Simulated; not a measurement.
# Si6Li2Ag, r2SCAN: a self-consistent calculation at fixed positions

Program: an electronic-structure code (development build), plane waves with its own PAW datasets. The system is an isolated atom, molecule or cluster in a periodic box.

## Input

Lengths are in Å, energies in eV and positions fractional. Keys for the starting density, mixing and convergence are left out.

```yaml
crystal:
  lattice:
    - [12.900068, 0.0, 0.0]
    - [0.0, 12.864607, 0.0]
    - [0.0, 0.0, 12.185024]
  atoms:
    - { symbol: Si, position: [0.382937086, 0.585963115, 0.366163602], spin: 0.1111 }
    - { symbol: Si, position: [0.442057038, 0.536296864, 0.695263832], spin: 0.1111 }
    - { symbol: Si, position: [0.517536122, 0.694372238, 0.533756226], spin: 0.1111 }
    - { symbol: Li, position: [0.306448432, 0.442883273, 0.533161884], spin: 0.1111 }
    - { symbol: Si, position: [0.559446824, 0.450550061, 0.304736168], spin: 0.1111 }
    - { symbol: Si, position: [0.628022399, 0.39675149, 0.636360369], spin: 0.1111 }
    - { symbol: Ag, position: [0.501625172, 0.496912325, 0.506523888], spin: 0.1111 }
    - { symbol: Si, position: [0.49398684, 0.305627762, 0.46761611], spin: 0.1111 }
    - { symbol: Li, position: [0.693551568, 0.557316166, 0.473220287], spin: 0.1111 }
kpoints:
  mp_grid: { grid: [1, 1, 1], shift: [0.0, 0.0, 0.0] }
magnetization:
  spin_polarized: true
scf:
  occupations: { method: gaussian, width: 0.0115 }
hamiltonian:
  pseudopotentials: { kind: paw }
  xc: r2scan
basis:
  ecutwfc: 500
```

## Result

- Free energy: -11834.6929 eV per cell, -1314.9659 eV per atom (its zero depends on the PAW datasets)
- Energy extrapolated to zero smearing: -11834.6929 eV per cell
- Valence electrons: 49
- k-points at the start of the run: 1
- Spin: collinear
- Total spin moment of the cell: about 1.0 μB

Electrons near each atom are the smooth valence density's integral over a sphere (radii in Å: Si 1.40, Li 1.40, Ag 1.40). The spheres may overlap, only waves up to 11 Å⁻¹ are summed, and the values aren't ionic charges. The spin moments are the program's own, from other spheres that don't overlap.

| Atom | Electrons | Spin moment, μB |
|---|---|---|
| Si 1 | 2.77 | 0.05 |
| Si 2 | 2.80 | 0.06 |
| Si 3 | 2.76 | 0.05 |
| Li 4 | 2.37 | 0.03 |
| Si 5 | 2.76 | 0.02 |
| Si 6 | 2.74 | 0.08 |
| Ag 7 | 18.45 | 0.06 |
| Si 8 | 2.82 | 0.01 |
| Li 9 | 2.36 | 0.03 |

Long-wave Fourier components of the smooth valence density, as its integral over the cell times exp(-iG·r), in electrons:

| h k l | d, Å | Re | Im |
|---|---|---|---|
| 1 0 0 | 12.900 | -40.7 | 0.68 |
| 0 1 0 | 12.865 | -39.6 | -0.98 |
| 0 0 1 | 12.185 | -38.4 | 0.93 |
| 1 1 0 | 9.109 | 34.2 | 0.49 |
| 1 -1 0 | 9.109 | 31.4 | -1.01 |
| 1 0 1 | 8.858 | 31.6 | -1.25 |
| 1 0 -1 | 8.858 | 32.8 | 0.17 |
| 0 1 1 | 8.847 | 31.1 | -0.18 |
| 0 1 -1 | 8.847 | 30.8 | 1.41 |
| 1 1 1 | 7.296 | -25.3 | 0.44 |
| 1 1 -1 | 7.296 | -26.6 | -0.98 |
| 1 -1 1 | 7.296 | -26.7 | 1.36 |
| 1 -1 -1 | 7.296 | -25.2 | 0.14 |
| 2 0 0 | 6.450 | 24.4 | -0.82 |

This state isn't known to be the ground state.
